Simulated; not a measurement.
# Mn2Fe4Si2, PBE: a self-consistent calculation at fixed positions

Program: an electronic-structure code (development build), plane waves with its own PAW datasets. The cell is disordered. It was generated, and needn't be a real material.

## Input

Lengths are in Å, energies in eV and positions fractional. Keys for the starting density, mixing and convergence are left out.

```yaml
crystal:
  lattice:
    - [4.201172, 1.251188, 0.532851]
    - [-0.064822, 4.73644, 0.129858]
    - [-0.464309, 0.388679, 4.368177]
  atoms:
    - { symbol: Mn, position: [0.207536, 0.808353, 0.467304] }
    - { symbol: Mn, position: [0.164732, 0.336585, 0.616276] }
    - { symbol: Fe, position: [0.256464, 0.43933, 0.099681] }
    - { symbol: Fe, position: [0.721973, 0.389549, 0.332943] }
    - { symbol: Fe, position: [0.207586, 0.928755, 0.953648] }
    - { symbol: Fe, position: [0.690082, 0.603755, 0.799057] }
    - { symbol: Si, position: [0.589919, 0.008633, 0.510169] }
    - { symbol: Si, position: [0.82562, 0.791297, 0.17307] }
kpoints:
  mp_grid: { grid: [4, 4, 4], shift: [0.5, 0.0, 0.5] }
magnetization:
  spin_polarized: false
scf:
  occupations: { method: fermi_dirac }
  lower_state_search: "off"
hamiltonian:
  pseudopotentials: { kind: paw }
  xc: pbe
basis:
  ecutwfc: 420
```

## Result

- Free energy: -26985.6522 eV per cell, -3373.2065 eV per atom (its zero depends on the PAW datasets)
- Energy extrapolated to zero smearing: -26985.4491 eV per cell
- Valence electrons: 102
- k-points at the start of the run: 32
- Spin: not polarised

Electrons near each atom are the smooth valence density's integral over a sphere (radii in Å: Mn 1.40, Fe 1.40, Si 1.40). The spheres may overlap, only waves up to 11 Å⁻¹ are summed, and the values aren't ionic charges.

| Atom | Electrons |
|---|---|
| Mn 1 | 15.49 |
| Mn 2 | 15.49 |
| Fe 3 | 16.46 |
| Fe 4 | 16.60 |
| Fe 5 | 16.51 |
| Fe 6 | 16.54 |
| Si 7 | 4.85 |
| Si 8 | 4.95 |

Long-wave Fourier components of the smooth valence density, as the integral over the cell of the density times exp(-iG·r), in electrons:

| h k l | d, Å | Re | Im |
|---|---|---|---|
| 0 1 0 | 4.531 | -20.8 | 3.53 |
| 0 0 1 | 4.380 | -1.45 | 1.04 |
| 1 0 0 | 4.247 | 4.42 | -20.1 |
| 1 1 0 | 3.626 | 7.53 | -16.8 |
| 0 1 1 | 3.336 | -6.06 | 8.99 |
| 1 0 1 | 3.069 | -2.23 | -4.62 |
| 1 0 -1 | 3.029 | -4.04 | -7.14 |
| 0 1 -1 | 2.990 | 10.2 | 1.14 |
| 1 1 1 | 2.938 | 10.1 | -13.0 |
| 1 -1 0 | 2.750 | 3.16 | -12.8 |
| 1 1 -1 | 2.667 | -15.2 | 15.1 |
| 1 -1 -1 | 2.392 | 12.0 | -13.4 |
| 1 -1 1 | 2.271 | 9.48 | 12.6 |
| 1 2 0 | 2.270 | 20.7 | 9.57 |

This state isn't known to be the ground state. Spin polarisation was switched off, and a magnetic state may lie much lower.
